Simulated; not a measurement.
# K2Ti2S4, r2SCAN: a self-consistent calculation at fixed positions

Program: an electronic-structure code (development build), plane waves with its own PAW datasets. The cell is a known structure type with other elements put in, at an estimated volume. It was generated, and needn't be a real material.

## Input

Lengths are in Å, energies in eV and positions fractional. Keys for the starting density, mixing and convergence are left out.

```yaml
crystal:
  lattice:
    - [4.69606097, 0.0, 0.0]
    - [0.0, 9.18352234, 0.0]
    - [0.03559511, 0.0, 4.69966769]
  atoms:
    - { symbol: K, position: [0.75, 0.1976, 0.25] }
    - { symbol: K, position: [0.25, 0.8024, 0.75] }
    - { symbol: Ti, position: [0.75, 0.5938, 0.25] }
    - { symbol: Ti, position: [0.25, 0.4062, 0.75] }
    - { symbol: S, position: [0.75, 0.849, 0.25] }
    - { symbol: S, position: [0.25, 0.151, 0.75] }
    - { symbol: S, position: [0.25, 0.5, 0.25] }
    - { symbol: S, position: [0.75, 0.5, 0.75] }
kpoints:
  mp_grid: { grid: [4, 2, 4], shift: [0.0, 0.5, 0.0] }
magnetization:
  spin_polarized: true
scf:
  occupations: { method: fermi_dirac, width: 0.0275 }
hamiltonian:
  pseudopotentials: { kind: paw }
  xc: r2scan
basis:
  ecutwfc: 500
```

## Result

- Free energy: -11728.6445 eV per cell, -1466.0806 eV per atom (its zero depends on the PAW datasets)
- Energy extrapolated to zero smearing: -11728.6445 eV per cell
- Valence electrons: 66
- k-points at the start of the run: 16 (the crystal's symmetry wasn't imposed)
- Spin: collinear
- Total spin moment of the cell: about 2.0 μB

Electrons near each atom are the smooth valence density's integral over a sphere (radii in Å: K 1.40, Ti 1.40, S 1.32). The spheres may overlap, only waves up to 11 Å⁻¹ are summed, and the values aren't ionic charges. The spin moments are the program's own, from other spheres that don't overlap.

| Atom | Electrons | Spin moment, μB |
|---|---|---|
| K 1 | 7.82 | 0.00 |
| K 2 | 7.82 | 0.00 |
| Ti 3 | 10.89 | 0.82 |
| Ti 4 | 10.89 | 0.82 |
| S 5 | 5.27 | -0.08 |
| S 6 | 5.27 | -0.08 |
| S 7 | 5.51 | 0.01 |
| S 8 | 5.51 | 0.01 |

Long-wave Fourier components of the smooth valence density, as the integral over the cell of the density times exp(-iG·r), in electrons:

| h k l | d, Å | Re | Im |
|---|---|---|---|
| 0 1 0 | 9.184 | -17.7 | 0.00 |
| 0 2 0 | 4.592 | 2.13 | 0.00 |
| 0 1 1 | 4.184 | 4.56 | 0.00 |
| 0 1 -1 | 4.184 | -4.56 | 0.00 |
| 1 1 0 | 4.181 | -4.55 | 0.00 |
| 1 -1 0 | 4.181 | 4.55 | 0.00 |
| 1 0 1 | 3.334 | 26.5 | 0.00 |
| 1 0 -1 | 3.309 | -26.3 | 0.00 |
| 0 2 1 | 3.284 | -15.3 | 0.00 |
| 0 2 -1 | 3.284 | 15.3 | 0.00 |
| 1 2 0 | 3.283 | 15.3 | 0.00 |
| 1 -2 0 | 3.283 | -15.3 | 0.00 |
| 1 1 -1 | 3.113 | 0.04 | 0.00 |
| 1 -1 -1 | 3.113 | 0.04 | 0.00 |

This state isn't known to be the ground state.
